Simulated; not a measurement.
# Al3PbI2La4, r2SCAN: a self-consistent calculation at fixed positions

Program: an electronic-structure code (development build), plane waves with its own PAW datasets. The cell is a crystal's, with a point defect. It was generated, and needn't be a real material.

## Input

Lengths are in Å, energies in eV and positions fractional. Keys for the starting density, mixing and convergence are left out.

```yaml
crystal:
  lattice:
    - [4.34983, -0.003444, 0.003911]
    - [-2.177898, 3.777923, -0.011233]
    - [0.015751, -0.043139, 17.740444]
  atoms:
    - { symbol: Al, position: [0.683233, 0.352388, 0.013098] }
    - { symbol: Al, position: [0.330357, 0.629073, 0.5081] }
    - { symbol: Pb, position: [0.656545, 0.35701, 0.488274] }
    - { symbol: Al, position: [0.335103, 0.65725, 0.987399] }
    - { symbol: I, position: [0.279489, 0.657252, 0.251173] }
    - { symbol: I, position: [0.640882, 0.29202, 0.760106] }
    - { symbol: La, position: [0.003764, 0.94568, 0.122184] }
    - { symbol: La, position: [0.982399, 0.997422, 0.603528] }
    - { symbol: La, position: [0.045957, 0.061016, 0.387066] }
    - { symbol: La, position: [0.0518, 0.032485, 0.881164] }
kpoints:
  mp_grid: { grid: [5, 5, 1], shift: [0.5, 0.0, 0.0] }
magnetization:
  spin_polarized: true
scf:
  occupations: { method: fermi_dirac }
hamiltonian:
  pseudopotentials: { kind: paw }
  xc: r2scan
total_charge: -1
basis:
  ecutwfc: 500
```

## Result

- Free energy: -53652.5429 eV per cell, -5365.2543 eV per atom (its zero depends on the PAW datasets)
- Energy extrapolated to zero smearing: -53652.4724 eV per cell
- Valence electrons: 102
- k-points at the start of the run: 13
- Spin: collinear, with every site's spin moment under 0.01 μB

Electrons near each atom are the smooth valence density's integral over a sphere (radii in Å: Al 1.40, Pb 1.40, I 1.40, La 1.40). The spheres may overlap, only waves up to 11 Å⁻¹ are summed, and the values aren't ionic charges.

| Atom | Electrons |
|---|---|
| Al 1 | 2.28 |
| Al 2 | 2.68 |
| Pb 3 | 12.65 |
| Al 4 | 2.28 |
| I 5 | 15.20 |
| I 6 | 15.19 |
| La 7 | 8.26 |
| La 8 | 8.35 |
| La 9 | 8.38 |
| La 10 | 8.28 |

Long-wave Fourier components of the smooth valence density, as its integral over the cell times exp(-iG·r), in electrons:

| h k l | d, Å | Re | Im |
|---|---|---|---|
| 0 0 1 | 17.740 | -10.9 | -1.56 |
| 0 0 2 | 8.870 | -5.83 | 4.09 |
| 0 0 3 | 5.913 | -15.1 | -1.03 |
| 0 0 4 | 4.435 | 14.6 | -1.93 |
| 0 1 0 | 3.776 | 3.69 | -9.22 |
| 1 -1 0 | 3.772 | 1.84 | -10.7 |
| 1 0 0 | 3.767 | 5.05 | 1.33 |
| 0 1 -1 | 3.697 | -16.7 | 3.67 |
| 1 -1 1 | 3.692 | 16.9 | 5.99 |
| 0 1 1 | 3.690 | 25.5 | 11.4 |
| 1 -1 -1 | 3.686 | -15.2 | 2.51 |
| 1 0 -1 | 3.685 | 23.7 | -1.11 |
| 1 0 1 | 3.684 | -16.7 | -11.9 |
| 0 0 5 | 3.548 | -2.53 | -1.55 |

This state isn't known to be the ground state.
